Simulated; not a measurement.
# Pd10I4C2, r2SCAN: a self-consistent calculation at fixed positions

Program: an electronic-structure code (development build), plane waves with its own PAW datasets. The cell is a slab in vacuum. It was generated, and needn't be a real material.

## Input

Lengths are in Å, energies in eV and positions fractional. Keys for the starting density, mixing and convergence are left out.

```yaml
crystal:
  lattice:
    - [4.0562, 0.0, 0.0]
    - [2.088886, -9.987536, 0.0]
    - [0.0, 0.0, 18.355218]
  atoms:
    - { symbol: Pd, position: [0.998769, 0.016023, 0.017759] }
    - { symbol: Pd, position: [0.982884, 0.09866, 0.256572] }
    - { symbol: I, position: [0.119517, 0.659612, 0.073651] }
    - { symbol: I, position: [0.146848, 0.731873, 0.286271] }
    - { symbol: I, position: [0.768786, 0.461583, 0.200092] }
    - { symbol: I, position: [0.791642, 0.548062, 0.416913] }
    - { symbol: Pd, position: [0.595784, 0.836767, 0.043309] }
    - { symbol: Pd, position: [0.590881, 0.910941, 0.277091] }
    - { symbol: Pd, position: [0.082821, 0.880172, 0.165508] }
    - { symbol: Pd, position: [0.998553, 0.991759, 0.379215] }
    - { symbol: Pd, position: [0.352231, 0.339858, 0.420719] }
    - { symbol: Pd, position: [0.437693, 0.229126, 0.231686] }
    - { symbol: Pd, position: [0.908719, 0.216226, 0.115764] }
    - { symbol: Pd, position: [0.909469, 0.313497, 0.325843] }
    - { symbol: C, position: [0.460788, 0.056563, 0.146253] }
    - { symbol: C, position: [0.487866, 0.134348, 0.360597] }
kpoints:
  mp_grid: { grid: [5, 2, 1], shift: [0.5, 0.0, 0.0] }
magnetization:
  spin_polarized: false
scf:
  occupations: { method: fermi_dirac, width: 0.1155 }
  lower_state_search: "off"
hamiltonian:
  pseudopotentials: { kind: paw }
  xc: r2scan
basis:
  ecutwfc: 500
```

## Result

- Free energy: -100458.7492 eV per cell, -6278.6718 eV per atom (its zero depends on the PAW datasets)
- Energy extrapolated to zero smearing: -100458.4760 eV per cell
- Valence electrons: 256
- k-points at the start of the run: 6
- Spin: not polarised

Electrons near each atom are the smooth valence density's integral over a sphere (radii in Å: Pd 1.40, I 1.40, C 1.06). The spheres may overlap, only waves up to 11 Å⁻¹ are summed, and the values aren't ionic charges.

| Atom | Electrons |
|---|---|
| Pd 1 | 17.03 |
| Pd 2 | 17.54 |
| I 3 | 15.09 |
| I 4 | 15.09 |
| I 5 | 15.05 |
| I 6 | 15.06 |
| Pd 7 | 17.14 |
| Pd 8 | 17.25 |
| Pd 9 | 17.16 |
| Pd 10 | 17.10 |
| Pd 11 | 17.11 |
| Pd 12 | 17.35 |
| Pd 13 | 17.04 |
| Pd 14 | 17.29 |
| C 15 | 3.06 |
| C 16 | 3.15 |

Long-wave Fourier components of the smooth valence density, as its integral over the cell times exp(-iG·r), in electrons:

| h k l | d, Å | Re | Im |
|---|---|---|---|
| 0 0 1 | 18.355 | 20.4 | -177 |
| 0 1 0 | 9.988 | 39.0 | -13.2 |
| 0 0 2 | 9.178 | -35.8 | 2.79 |
| 0 1 1 | 8.773 | 13.6 | 0.00 |
| 0 1 -1 | 8.773 | 50.4 | 52.1 |
| 0 1 2 | 6.758 | 6.00 | 9.69 |
| 0 1 -2 | 6.758 | -28.0 | 33.6 |
| 0 0 3 | 6.118 | 30.2 | -23.6 |
| 0 1 3 | 5.217 | 34.5 | 30.5 |
| 0 1 -3 | 5.217 | 18.5 | -3.20 |
| 0 2 0 | 4.994 | -3.62 | 18.6 |
| 0 2 1 | 4.819 | 2.54 | 2.25 |
| 0 2 -1 | 4.819 | -25.6 | -18.5 |
| 0 0 4 | 4.589 | 8.02 | -13.1 |

This state isn't known to be the ground state.
